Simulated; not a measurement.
# IrCd2Na3O6, a composed functional: a self-consistent calculation at fixed positions

Program: an electronic-structure code (development build), plane waves with its own PAW datasets. The cell is a slab in vacuum. It was generated, and needn't be a real material.

## Input

Lengths are in Å, energies in eV and positions fractional. Keys for the starting density, mixing and convergence are left out.

```yaml
crystal:
  lattice:
    - [5.690106, 0.0, 0.0]
    - [-2.753185, -4.949742, 0.0]
    - [0.0, 0.0, 21.26176221]
  atoms:
    - { symbol: Ir, position: [0.316387, 0.304556, 0.5954823] }
    - { symbol: Cd, position: [0.650186, 0.982348, 0.60022128] }
    - { symbol: Cd, position: [0.981969, 0.641995, 0.59784645] }
    - { symbol: Na, position: [0.646973, 0.637966, 0.47269309] }
    - { symbol: Na, position: [0.304777, 0.968522, 0.47324897] }
    - { symbol: Na, position: [0.967501, 0.301684, 0.47301708] }
    - { symbol: O, position: [0.973589, 0.677235, 0.40052867] }
    - { symbol: O, position: [0.608681, 0.300185, 0.54395215] }
    - { symbol: O, position: [0.310423, 0.607424, 0.54427778] }
    - { symbol: O, position: [0.682796, 0.973279, 0.40248741] }
    - { symbol: O, position: [0.023472, 0.011638, 0.54502608] }
    - { symbol: O, position: [0.266947, 0.266394, 0.39977872] }
kpoints:
  mp_grid: { grid: [4, 4, 1], shift: [0.0, 0.5, 0.0] }
magnetization:
  spin_polarized: false
scf:
  occupations: { method: fermi_dirac, width: 0.0616 }
  lower_state_search: "off"
hamiltonian:
  pseudopotentials: { kind: paw }
  xc: { exchange: r2scan, correlation: pbesol }
efield:
  axis: 3
  dipole_correction: true
basis:
  ecutwfc: 500
```

## Result

- Free energy: -36388.6274 eV per cell, -3032.3856 eV per atom (its zero depends on the PAW datasets)
- Energy extrapolated to zero smearing: -36388.5335 eV per cell
- Valence electrons: 120
- k-points at the start of the run: 8
- Spin: not polarised

Electrons near each atom are the smooth valence density's integral over a sphere (radii in Å: Ir 1.40, Cd 1.40, Na 1.40, O 0.95). The spheres may overlap, only waves up to 11 Å⁻¹ are summed, and the values aren't ionic charges.

| Atom | Electrons |
|---|---|
| Ir 1 | 15.90 |
| Cd 2 | 18.60 |
| Cd 3 | 18.62 |
| Na 4 | 8.40 |
| Na 5 | 8.41 |
| Na 6 | 8.40 |
| O 7 | 5.22 |
| O 8 | 5.66 |
| O 9 | 5.63 |
| O 10 | 5.23 |
| O 11 | 5.66 |
| O 12 | 5.21 |

Long-wave Fourier components of the smooth valence density, as its integral over the cell times exp(-iG·r), in electrons:

| h k l | d, Å | Re | Im |
|---|---|---|---|
| 0 0 1 | 21.262 | -104 | 22.3 |
| 0 0 2 | 10.631 | 63.1 | -35.3 |
| 0 0 3 | 7.087 | -13.9 | 34.1 |
| 0 0 4 | 5.315 | -25.0 | -20.5 |
| 1 0 0 | 4.973 | 3.34 | 1.56 |
| 0 1 0 | 4.950 | 3.63 | 0.42 |
| 1 -1 0 | 4.894 | 0.49 | -1.20 |
| 1 0 1 | 4.842 | -3.78 | -1.90 |
| 1 0 -1 | 4.842 | -1.52 | 0.21 |
| 0 1 1 | 4.821 | -3.35 | -0.26 |
| 0 1 -1 | 4.821 | -2.12 | 0.31 |
| 1 -1 1 | 4.769 | -0.61 | -2.20 |
| 1 -1 -1 | 4.769 | -0.86 | 4.55 |
| 1 0 2 | 4.504 | 2.25 | 0.66 |

This state isn't known to be the ground state.
